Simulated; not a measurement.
# N4Zn4O2, PBEsol: a self-consistent calculation at fixed positions

Program: an electronic-structure code (development build), plane waves with its own PAW datasets. The cell is a known structure type with other elements put in, at an estimated volume, with no exact symmetry. It was generated, and needn't be a real material.

## Input

Lengths are in Å, energies in eV and positions fractional. Keys for the starting density, mixing and convergence are left out.

```yaml
crystal:
  lattice:
    - [-2.79662597, 2.79779352, 3.45826338]
    - [2.82840363, -2.87592532, 3.5471134]
    - [2.82652784, 2.90582719, -3.52142443]
  atoms:
    - { symbol: "N", position: [0.339926, 0.835448, 0.163487] }
    - { symbol: "N", position: [0.894598, 0.708192, 0.551493] }
    - { symbol: "N", position: [0.680227, 0.144631, 0.843491] }
    - { symbol: "N", position: [0.156364, 0.350086, 0.507639] }
    - { symbol: Zn, position: [0.900104, 0.398044, 0.273944] }
    - { symbol: Zn, position: [0.407939, 0.136694, 0.504883] }
    - { symbol: Zn, position: [0.14941, 0.656841, 0.783755] }
    - { symbol: Zn, position: [0.614995, 0.868149, 0.492875] }
    - { symbol: O, position: [0.244962, 0.250994, 0.993351] }
    - { symbol: O, position: [0.757711, 0.763572, 0.000461] }
kpoints:
  mp_grid: { grid: [4, 4, 5], shift: [0.0, 0.0, 0.5] }
magnetization:
  spin_polarized: false
scf:
  occupations: { method: cold, width: 0.0338 }
  lower_state_search: "off"
hamiltonian:
  pseudopotentials: { kind: paw }
  xc: pbesol
basis:
  ecutwfc: 420
```

## Result

- Free energy: -15730.9571 eV per cell, -1573.0957 eV per atom (its zero depends on the PAW datasets)
- Energy extrapolated to zero smearing: -15730.9572 eV per cell
- Valence electrons: 80
- k-points at the start of the run: 42
- Spin: not polarised

Electrons near each atom are the smooth valence density's integral over a sphere (radii in Å: N 1.02, Zn 1.40, O 0.95). The spheres may overlap, only waves up to 11 Å⁻¹ are summed, and the values aren't ionic charges.

| Atom | Electrons |
|---|---|
| N 1 | 5.47 |
| N 2 | 5.30 |
| N 3 | 5.12 |
| N 4 | 5.25 |
| Zn 5 | 13.96 |
| Zn 6 | 13.36 |
| Zn 7 | 14.67 |
| Zn 8 | 13.87 |
| O 9 | 5.20 |
| O 10 | 5.20 |

Long-wave Fourier components of the smooth valence density, as its integral over the cell times exp(-iG·r), in electrons:

| h k l | d, Å | Re | Im |
|---|---|---|---|
| 0 1 -1 | 4.471 | 1.72 | 0.18 |
| 0 1 0 | 4.420 | 1.39 | 3.07 |
| 1 0 -1 | 4.380 | 1.13 | -1.84 |
| 1 0 0 | 4.375 | 0.19 | -1.71 |
| 0 0 1 | 4.037 | -11.8 | 1.32 |
| 1 -1 0 | 3.994 | -15.2 | 1.23 |
| 1 1 -1 | 3.502 | 40.9 | -4.61 |
| 1 -1 1 | 2.851 | 4.77 | 1.26 |
| 1 -1 -1 | 2.827 | 2.04 | -0.49 |
| 0 2 -1 | 2.663 | -24.9 | 1.96 |
| 1 1 -2 | 2.657 | -25.1 | 2.37 |
| 1 1 0 | 2.633 | -25.4 | 3.52 |
| 2 0 -1 | 2.605 | -31.2 | 3.24 |
| 0 1 -2 | 2.414 | 11.9 | 0.50 |

This state isn't known to be the ground state.
